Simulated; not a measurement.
# HRh2, r2SCAN0: a self-consistent calculation at fixed positions

Program: an electronic-structure code (development build), plane waves with its own PAW datasets. The cell is a known structure type with other elements put in, then strained and with its atoms displaced. It was generated, and needn't be a real material.

## Input

Lengths are in Å, energies in eV and positions fractional. Keys for the starting density, mixing and convergence are left out.

```yaml
crystal:
  lattice:
    - [0.016937, -0.095258, 3.491604]
    - [2.491809, -0.00948, 0.011888]
    - [1.223227, 3.849359, -1.840079]
  atoms:
    - { symbol: H, position: [0.001826, 0.958911, 0.032587] }
    - { symbol: Rh, position: [0.313529, 0.581045, 0.678608], spin: 1.0 }
    - { symbol: Rh, position: [0.694639, 0.362996, 0.303653], spin: 1.0 }
kpoints:
  mp_grid: { grid: [6, 7, 5], shift: [0, 0, 0] }
magnetization:
  spin_polarized: true
scf:
  occupations: { method: fermi_dirac, width: 0.0913 }
hamiltonian:
  pseudopotentials: { kind: paw }
  xc: r2scan0
basis:
  ecutwfc: 500
```

## Result

- Free energy: -12840.5640 eV per cell, -4280.1880 eV per atom (its zero depends on the PAW datasets)
- Energy extrapolated to zero smearing: -12840.5614 eV per cell
- Valence electrons: 35
- k-points at the start of the run: 106
- Spin: collinear
- Total spin moment of the cell: about 2.1 μB

Electrons near each atom are the smooth valence density's integral over a sphere (radii in Å: H 0.66, Rh 1.40). The spheres may overlap, only waves up to 11 Å⁻¹ are summed, and the values aren't ionic charges. The spin moments are the program's own, from other spheres that don't overlap.

| Atom | Electrons | Spin moment, μB |
|---|---|---|
| H 1 | 0.49 | 0.00 |
| Rh 2 | 16.73 | 0.94 |
| Rh 3 | 16.72 | 1.08 |

Long-wave Fourier components of the smooth valence density, as its integral over the cell times exp(-iG·r), in electrons:

| h k l | d, Å | Re | Im |
|---|---|---|---|
| 0 0 1 | 3.802 | -8.95 | -0.67 |
| 1 0 -1 | 3.237 | -15.7 | 1.48 |
| 1 0 0 | 3.108 | -7.39 | 0.17 |
| 0 1 0 | 2.373 | -12.4 | -2.17 |
| 0 1 1 | 2.363 | -4.25 | -1.07 |
| 1 0 -2 | 2.105 | 13.4 | -1.65 |
| 1 1 0 | 2.036 | 12.2 | 1.86 |
| 1 -1 -1 | 2.019 | 13.4 | -3.46 |
| 1 0 1 | 2.000 | 13.7 | 0.33 |
| 0 0 2 | 1.901 | -8.28 | -1.12 |
| 1 1 -1 | 1.824 | 1.67 | 0.28 |
| 1 -1 -2 | 1.802 | -4.54 | 1.61 |
| 0 1 -1 | 1.783 | 9.84 | 1.27 |
| 0 1 2 | 1.771 | 10.6 | 3.03 |

This state isn't known to be the ground state.
